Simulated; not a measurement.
# HfGaHSi, r2SCAN0: a self-consistent calculation at fixed positions

Program: an electronic-structure code (development build), plane waves with its own PAW datasets. The cell is a known structure type with other elements put in, then strained and with its atoms displaced. It was generated, and needn't be a real material.

## Input

Lengths are in Å, energies in eV and positions fractional. Keys for the starting density, mixing and convergence are left out.

```yaml
crystal:
  lattice:
    - [1.942432, 3.370122, 0.014316]
    - [-1.933717, 3.365091, -0.016478]
    - [0.036782, -0.001491, 4.678769]
  atoms:
    - { symbol: Hf, position: [0.015299, 0.9594, 0.988983] }
    - { symbol: Ga, position: [0.69424, 0.634831, 0.525924] }
    - { symbol: H, position: [0.643274, 0.707331, 0.891008] }
    - { symbol: Si, position: [0.328982, 0.330042, 0.464352] }
kpoints:
  mp_grid: { grid: [3, 3, 2], shift: [0, 0, 0] }
magnetization:
  spin_polarized: false
scf:
  occupations: { method: gaussian, width: 0.1073 }
hamiltonian:
  pseudopotentials: { kind: paw }
  xc: r2scan0
basis:
  ecutwfc: 500
```

## Result

The hybrid ran on the mesh above. Its free energy and density were then corrected to a 5×5×4 mesh, by adding the change that an r2SCAN run showed between the two meshes.

- Free energy: -20170.9992 eV per cell, -5042.7498 eV per atom (its zero depends on the PAW datasets)
- Valence electrons: 44
- k-points at the start of the run: 10
- Spin: not polarised

Electrons near each atom are the smooth valence density's integral over a sphere (radii in Å: Hf 1.40, Ga 1.40, H 0.66, Si 1.40). The spheres may overlap, only waves up to 11 Å⁻¹ are summed, and the values aren't ionic charges.

| Atom | Electrons |
|---|---|
| Hf 1 | 23.63 |
| Ga 2 | 12.71 |
| H 3 | 0.70 |
| Si 4 | 3.67 |

Long-wave Fourier components of the smooth valence density, as its integral over the cell times exp(-iG·r), in electrons:

| h k l | d, Å | Re | Im |
|---|---|---|---|
| 0 0 1 | 4.678 | 8.89 | 3.25 |
| 1 1 0 | 3.368 | 12.4 | -4.88 |
| 1 0 0 | 3.363 | 13.9 | 6.53 |
| 0 1 0 | 3.356 | 10.6 | 11.3 |
| 1 0 1 | 2.748 | 17.4 | -8.04 |
| 0 1 -1 | 2.745 | 23.4 | -1.33 |
| 1 1 -1 | 2.734 | 18.6 | 8.73 |
| 1 1 1 | 2.732 | 21.6 | 9.36 |
| 1 0 -1 | 2.714 | 20.5 | -8.99 |
| 0 1 1 | 2.709 | 19.5 | -1.06 |
| 0 0 2 | 2.339 | 22.0 | 0.12 |
| 2 1 0 | 1.945 | 18.8 | -0.24 |
| 1 2 0 | 1.940 | 17.7 | 6.07 |
| 1 -1 0 | 1.938 | 17.6 | -6.31 |

This state isn't known to be the ground state.
